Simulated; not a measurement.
# VF6Cs2Tl, r2SCAN: a self-consistent calculation at fixed positions

Program: an electronic-structure code (development build), plane waves with its own PAW datasets. The cell matches entry 1534151 of the Crystallography Open Database, at 0.985 times its volume per atom.

## Input

Lengths are in Å, energies in eV and positions fractional. Keys for the starting density, mixing and convergence are left out.

```yaml
crystal:
  lattice:
    - [0.0, 4.59311003, 4.59311003]
    - [4.59311003, 0.0, 4.59311003]
    - [4.59311003, 4.59311003, 0.0]
  atoms:
    - { symbol: V, position: [0.0, 0.0, 0.0] }
    - { symbol: F, position: [0.79, 0.21, 0.21] }
    - { symbol: F, position: [0.21, 0.79, 0.21] }
    - { symbol: F, position: [0.21, 0.79, 0.79] }
    - { symbol: F, position: [0.79, 0.21, 0.79] }
    - { symbol: F, position: [0.21, 0.21, 0.79] }
    - { symbol: F, position: [0.79, 0.79, 0.21] }
    - { symbol: Cs, position: [0.25, 0.25, 0.25] }
    - { symbol: Cs, position: [0.75, 0.75, 0.75] }
    - { symbol: Tl, position: [0.5, 0.5, 0.5] }
kpoints:
  mp_grid: { grid: [4, 4, 4], shift: [0.0, 0.0, 0.0] }
magnetization:
  spin_polarized: false
scf:
  occupations: { method: fermi_dirac }
  lower_state_search: "off"
hamiltonian:
  pseudopotentials: { kind: paw }
  xc: r2scan
basis:
  ecutwfc: 500
```

## Result

- Free energy: -30616.9246 eV per cell, -3061.6925 eV per atom (its zero depends on the PAW datasets)
- Energy extrapolated to zero smearing: -30616.7352 eV per cell
- Valence electrons: 86
- k-points at the start of the run: 8
- Spin: not polarised

Electrons near each atom are the smooth valence density's integral over a sphere (radii in Å: V 1.40, F 0.96, Cs 1.40, Tl 1.40). The spheres may overlap, only waves up to 11 Å⁻¹ are summed, and the values aren't ionic charges.

| Atom | Electrons |
|---|---|
| V 1 | 13.06 |
| F 2 | 6.74 |
| F 3 | 6.74 |
| F 4 | 6.74 |
| F 5 | 6.74 |
| F 6 | 6.74 |
| F 7 | 6.74 |
| Cs 8 | 6.68 |
| Cs 9 | 6.68 |
| Tl 10 | 11.16 |

Long-wave Fourier components of the smooth valence density, as its integral over the cell times exp(-iG·r), in electrons:

| h k l | d, Å | Re | Im |
|---|---|---|---|
| 0 0 1 | 5.304 | 10.4 | 0.00 |
| 0 1 0 | 5.304 | 10.4 | 0.00 |
| 1 0 0 | 5.304 | 10.4 | 0.00 |
| 1 1 1 | 5.304 | 10.4 | 0.00 |
| 0 1 1 | 4.593 | 23.5 | 0.00 |
| 1 0 1 | 4.593 | 23.5 | 0.00 |
| 1 1 0 | 4.593 | 23.5 | 0.00 |
| 0 1 -1 | 3.248 | 14.4 | 0.00 |
| 1 0 -1 | 3.248 | 14.4 | 0.00 |
| 1 1 2 | 3.248 | 14.4 | 0.00 |
| 1 2 1 | 3.248 | 14.4 | 0.00 |
| 1 -1 0 | 3.248 | 14.4 | 0.00 |
| 2 1 1 | 3.248 | 14.4 | 0.00 |
| 0 1 2 | 2.770 | -0.63 | 0.00 |

This state isn't known to be the ground state.
